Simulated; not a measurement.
# Bi2CaC2O8, r2SCAN: a self-consistent calculation at fixed positions

Program: an electronic-structure code (development build), plane waves with its own PAW datasets. The cell matches entry 9004678 of the Crystallography Open Database, at 1.007 times its volume per atom.

## Input

Lengths are in Å, energies in eV and positions fractional. Keys for the starting density, mixing and convergence are left out.

```yaml
crystal:
  lattice:
    - [0.0, 3.78263, 0.0]
    - [3.781327, 0.0, 0.0]
    - [1.890664, 1.891315, -10.887264]
  atoms:
    - { symbol: Bi, position: [0.69085, 0.69085, 0.6183] }
    - { symbol: Bi, position: [0.30915, 0.30915, 0.3817] }
    - { symbol: Ca, position: [0.5, 0.5, 0.0] }
    - { symbol: C, position: [0.9107, 0.9107, 0.1786] }
    - { symbol: C, position: [0.0893, 0.0893, 0.8214] }
    - { symbol: O, position: [0.2558, 0.7558, 0.4884] }
    - { symbol: O, position: [0.7442, 0.2442, 0.5116] }
    - { symbol: O, position: [0.6449, 0.9379, 0.1242] }
    - { symbol: O, position: [0.2309, 0.9379, 0.1242] }
    - { symbol: O, position: [0.3551, 0.0621, 0.8758] }
    - { symbol: O, position: [0.7691, 0.0621, 0.8758] }
    - { symbol: O, position: [0.8498, 0.8498, 0.3004] }
    - { symbol: O, position: [0.1502, 0.1502, 0.6996] }
kpoints:
  mp_grid: { grid: [5, 5, 2], shift: [0.0, 0.0, 0.0] }
magnetization:
  spin_polarized: false
scf:
  occupations: { method: fermi_dirac }
  lower_state_search: "off"
hamiltonian:
  pseudopotentials: { kind: paw }
  xc: r2scan
basis:
  ecutwfc: 500
```

## Result

- Free energy: -31686.0481 eV per cell, -2437.3883 eV per atom (its zero depends on the PAW datasets)
- Energy extrapolated to zero smearing: -31686.0038 eV per cell
- Valence electrons: 96
- k-points at the start of the run: 26
- Spin: not polarised

Electrons near each atom are the smooth valence density's integral over a sphere (radii in Å: Bi 1.40, Ca 1.40, C 1.06, O 0.95). The spheres may overlap, only waves up to 11 Å⁻¹ are summed, and the values aren't ionic charges.

| Atom | Electrons |
|---|---|
| Bi 1 | 12.65 |
| Bi 2 | 12.65 |
| Ca 3 | 8.47 |
| C 4 | 6.09 |
| C 5 | 6.09 |
| O 6 | 5.73 |
| O 7 | 5.73 |
| O 8 | 6.15 |
| O 9 | 6.15 |
| O 10 | 6.15 |
| O 11 | 6.15 |
| O 12 | 5.91 |
| O 13 | 5.91 |

Long-wave Fourier components of the smooth valence density, as the integral over the cell of the density times exp(-iG·r), in electrons:

| h k l | d, Å | Re | Im |
|---|---|---|---|
| 0 0 1 | 10.887 | -6.79 | 0.00 |
| 0 0 2 | 5.444 | 8.30 | 0.00 |
| 1 0 0 | 3.727 | -8.63 | 0.00 |
| 1 0 1 | 3.727 | -8.63 | 0.00 |
| 0 1 0 | 3.726 | 15.7 | 0.00 |
| 0 1 1 | 3.726 | 15.7 | 0.00 |
| 0 0 3 | 3.629 | -2.05 | 0.00 |
| 1 0 2 | 3.354 | -0.92 | 0.00 |
| 1 0 -1 | 3.354 | -0.92 | 0.00 |
| 0 1 2 | 3.353 | 6.41 | 0.00 |
| 0 1 -1 | 3.353 | 6.41 | 0.00 |
| 1 0 3 | 2.856 | -23.0 | 0.00 |
| 1 0 -2 | 2.856 | -23.0 | 0.00 |
| 0 1 3 | 2.855 | -27.9 | 0.00 |

This state isn't known to be the ground state.
